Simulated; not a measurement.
# Ga2Mo6, r2SCAN: a self-consistent calculation at fixed positions

Program: an electronic-structure code (development build), plane waves with its own PAW datasets. The cell is a slab in vacuum. It was generated, and needn't be a real material.

## Input

Lengths are in Å, energies in eV and positions fractional. Keys for the starting density, mixing and convergence are left out.

```yaml
crystal:
  lattice:
    - [4.728729, 0.0, 0.0]
    - [-2.35006, -4.095188, 0.0]
    - [0.0, 0.0, 24.14832061]
  atoms:
    - { symbol: Ga, position: [0.712568, 0.363036, 0.41248474] }
    - { symbol: Ga, position: [0.415299, 0.667118, 0.58721208] }
    - { symbol: Mo, position: [0.02426, 0.003104, 0.40403984] }
    - { symbol: Mo, position: [0.952706, 0.97523, 0.57797202] }
    - { symbol: Mo, position: [0.646574, 0.337974, 0.52561263] }
    - { symbol: Mo, position: [0.313341, 0.611273, 0.35199135] }
    - { symbol: Mo, position: [0.738585, 0.333027, 0.64800865] }
    - { symbol: Mo, position: [0.284689, 0.678443, 0.46796088] }
kpoints:
  mp_grid: { grid: [5, 5, 1], shift: [0.5, 0.0, 0.0] }
magnetization:
  spin_polarized: false
scf:
  occupations: { method: gaussian, width: 0.0219 }
  lower_state_search: "off"
hamiltonian:
  pseudopotentials: { kind: paw }
  xc: r2scan
efield:
  axis: 3
  dipole_correction: true
basis:
  ecutwfc: 500
```

## Result

- Free energy: -37371.8500 eV per cell, -4671.4813 eV per atom (its zero depends on the PAW datasets)
- Energy extrapolated to zero smearing: -37371.8479 eV per cell
- Valence electrons: 110
- k-points at the start of the run: 13
- Spin: not polarised

Electrons near each atom are the smooth valence density's integral over a sphere (radii in Å: Ga 1.40, Mo 1.40). The spheres may overlap, only waves up to 11 Å⁻¹ are summed, and the values aren't ionic charges.

| Atom | Electrons |
|---|---|
| Ga 1 | 12.15 |
| Ga 2 | 12.32 |
| Mo 3 | 12.33 |
| Mo 4 | 12.44 |
| Mo 5 | 12.29 |
| Mo 6 | 12.23 |
| Mo 7 | 12.15 |
| Mo 8 | 12.28 |

Long-wave Fourier components of the smooth valence density, as its integral over the cell times exp(-iG·r), in electrons:

| h k l | d, Å | Re | Im |
|---|---|---|---|
| 0 0 1 | 24.148 | -89.5 | -1.91 |
| 0 0 2 | 12.074 | 41.3 | 2.42 |
| 0 0 3 | 8.049 | 5.72 | -0.99 |
| 0 0 4 | 6.037 | -29.4 | -1.71 |
| 0 0 5 | 4.830 | 28.0 | 4.32 |
| 1 0 0 | 4.101 | -4.58 | 5.27 |
| 0 1 0 | 4.095 | -14.1 | 0.77 |
| 1 -1 0 | 4.089 | -8.83 | 2.87 |
| 1 0 1 | 4.043 | -8.35 | -6.86 |
| 1 0 -1 | 4.043 | 16.2 | -1.67 |
| 0 1 1 | 4.037 | 15.3 | 0.66 |
| 0 1 -1 | 4.037 | 5.10 | -3.22 |
| 1 -1 1 | 4.032 | 9.33 | -2.05 |
| 1 -1 -1 | 4.032 | 3.20 | -0.12 |

This state isn't known to be the ground state.
